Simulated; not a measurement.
# Tb2Cr2O8, r2SCAN +U: a self-consistent calculation at fixed positions

Program: an electronic-structure code (development build), plane waves with its own PAW datasets. The cell is disordered. It was generated, and needn't be a real material.

## Input

Lengths are in Å, energies in eV and positions fractional. Keys for the starting density, mixing and convergence are left out.

```yaml
crystal:
  lattice:
    - [5.979996, -0.355426, 0.022628]
    - [-0.400547, 5.650434, -1.395141]
    - [0.741887, -0.500894, 5.141009]
  atoms:
    - { symbol: Tb, position: [0.17808, 0.597496, 0.796392] }
    - { symbol: Tb, position: [0.635774, 0.78096, 0.127007] }
    - { symbol: Cr, position: [0.884903, 0.169973, 0.521282] }
    - { symbol: Cr, position: [0.038293, 0.130167, 0.973226] }
    - { symbol: O, position: [0.211851, 0.713422, 0.349523] }
    - { symbol: O, position: [0.815251, 0.641242, 0.478011] }
    - { symbol: O, position: [0.626198, 0.451547, 0.642977] }
    - { symbol: O, position: [0.312892, 0.356619, 0.24939] }
    - { symbol: O, position: [0.619017, 0.36945, 0.233126] }
    - { symbol: O, position: [0.181303, 0.970909, 0.251006] }
    - { symbol: O, position: [0.667921, 0.137483, 0.90576] }
    - { symbol: O, position: [0.517128, 0.890955, 0.665793] }
kpoints:
  mp_grid: { grid: [3, 4, 4], shift: [0.0, 0.0, 0.0] }
magnetization:
  spin_polarized: false
scf:
  occupations: { method: fermi_dirac }
hamiltonian:
  pseudopotentials: { kind: paw }
  xc: r2scan
  hubbard:
    projectors: all-electron-ortho-atomic
    sites:
      - { species: Cr, l: d, u_eff: 4.98 }
      - { species: Tb, l: f, u_eff: 2.79 }
basis:
  ecutwfc: 500
```

## Result

- Free energy: -31186.3301 eV per cell, -2598.8608 eV per atom (its zero depends on the PAW datasets)
- Energy extrapolated to zero smearing: -31186.2106 eV per cell
- Valence electrons: 114
- k-points at the start of the run: 26
- Spin: not polarised

Electrons near each atom are the smooth valence density's integral over a sphere (radii in Å: Tb 1.40, Cr 1.40, O 0.95). The spheres may overlap, only waves up to 11 Å⁻¹ are summed, and the values aren't ionic charges.

| Atom | Electrons |
|---|---|
| Tb 1 | 16.58 |
| Tb 2 | 16.55 |
| Cr 3 | 12.93 |
| Cr 4 | 12.88 |
| O 5 | 5.40 |
| O 6 | 5.35 |
| O 7 | 5.43 |
| O 8 | 5.39 |
| O 9 | 5.33 |
| O 10 | 5.48 |
| O 11 | 5.45 |
| O 12 | 5.44 |

Eigenvalues of the Hubbard occupation matrices (for one spin):

- Tb 1 4f: 0.03 0.04 0.09 1.00 1.00 1.00 1.00
- Tb 2 4f: 0.03 0.06 0.07 1.00 1.00 1.00 1.00
- Cr 3 3d: 0.05 0.08 0.29 0.95 0.96
- Cr 4 3d: 0.05 0.08 0.27 0.94 0.97

Long-wave Fourier components of the smooth valence density, as the integral over the cell of the density times exp(-iG·r), in electrons:

| h k l | d, Å | Re | Im |
|---|---|---|---|
| 1 0 0 | 5.902 | 4.96 | 5.40 |
| 0 1 0 | 5.472 | 0.44 | 4.98 |
| 0 0 1 | 4.877 | 5.05 | -2.06 |
| 0 1 -1 | 4.426 | 4.86 | 9.25 |
| 1 -1 0 | 4.186 | 0.26 | 21.6 |
| 1 0 1 | 3.994 | 1.13 | 2.61 |
| 1 -1 1 | 3.874 | 0.28 | -11.9 |
| 1 1 0 | 3.859 | 12.6 | -5.26 |
| 1 0 -1 | 3.562 | -5.70 | -13.9 |
| 1 1 -1 | 3.281 | 2.39 | -4.17 |
| 0 1 1 | 3.165 | 9.87 | -3.71 |
| 2 0 0 | 2.951 | -9.50 | -27.6 |
| 1 1 1 | 2.823 | -16.2 | 4.36 |
| 0 2 -1 | 2.808 | -21.3 | -15.9 |

This state isn't known to be the ground state. Spin polarisation was switched off, and a magnetic state may lie much lower.
